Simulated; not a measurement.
# TeIZr, a composed functional: a self-consistent calculation at fixed positions

Program: an electronic-structure code (development build), plane waves with its own PAW datasets. The cell is a known structure type with other elements put in, then strained and with its atoms displaced. It was generated, and needn't be a real material.

## Input

Lengths are in Å, energies in eV and positions fractional. Keys for the starting density, mixing and convergence are left out.

```yaml
crystal:
  lattice:
    - [4.019499, -0.004786, -0.051704]
    - [-2.013895, 3.490953, 0.02217]
    - [-0.081316, -0.006688, 6.355949]
  atoms:
    - { symbol: Te, position: [0.769157, 0.420907, 0.469895] }
    - { symbol: I, position: [0.310951, 0.632673, 0.679648] }
    - { symbol: Zr, position: [0.997689, 0.023906, 0.942294] }
kpoints:
  mp_grid: { grid: [5, 5, 3], shift: [0.5, 0.5, 0.5] }
magnetization:
  spin_polarized: false
scf:
  occupations: { method: fermi_dirac }
  lower_state_search: "off"
hamiltonian:
  pseudopotentials: { kind: paw }
  xc: { exchange: rpw86, correlation: pbe }
basis:
  ecutwfc: 420
```

## Result

- Free energy: -18813.4570 eV per cell, -6271.1523 eV per atom (its zero depends on the PAW datasets)
- Energy extrapolated to zero smearing: -18813.3891 eV per cell
- Valence electrons: 45
- k-points at the start of the run: 38
- Spin: not polarised

Electrons near each atom are the smooth valence density's integral over a sphere (radii in Å: Te 1.40, I 1.40, Zr 1.40). The spheres may overlap, only waves up to 11 Å⁻¹ are summed, and the values aren't ionic charges.

| Atom | Electrons |
|---|---|
| Te 1 | 14.47 |
| I 2 | 15.60 |
| Zr 3 | 9.96 |

Long-wave Fourier components of the smooth valence density, as its integral over the cell times exp(-iG·r), in electrons:

| h k l | d, Å | Re | Im |
|---|---|---|---|
| 0 0 1 | 6.354 | -10.7 | 14.2 |
| 0 1 0 | 3.489 | -10.1 | 2.26 |
| 1 -1 0 | 3.486 | -4.27 | 2.64 |
| 1 0 0 | 3.479 | 3.89 | 0.17 |
| 0 0 2 | 3.177 | 7.06 | -0.16 |
| 1 -1 -1 | 3.084 | 23.1 | 5.44 |
| 1 0 -1 | 3.082 | -4.34 | -3.74 |
| 0 1 -1 | 3.061 | 24.0 | 2.84 |
| 0 1 1 | 3.055 | 9.31 | -2.15 |
| 1 -1 1 | 3.029 | 2.66 | 3.76 |
| 1 0 1 | 3.022 | 16.2 | -6.67 |
| 1 0 -2 | 2.374 | 14.4 | 6.07 |
| 1 -1 -2 | 2.373 | -5.89 | -13.8 |
| 0 1 -2 | 2.352 | -5.68 | -12.1 |

This state isn't known to be the ground state.
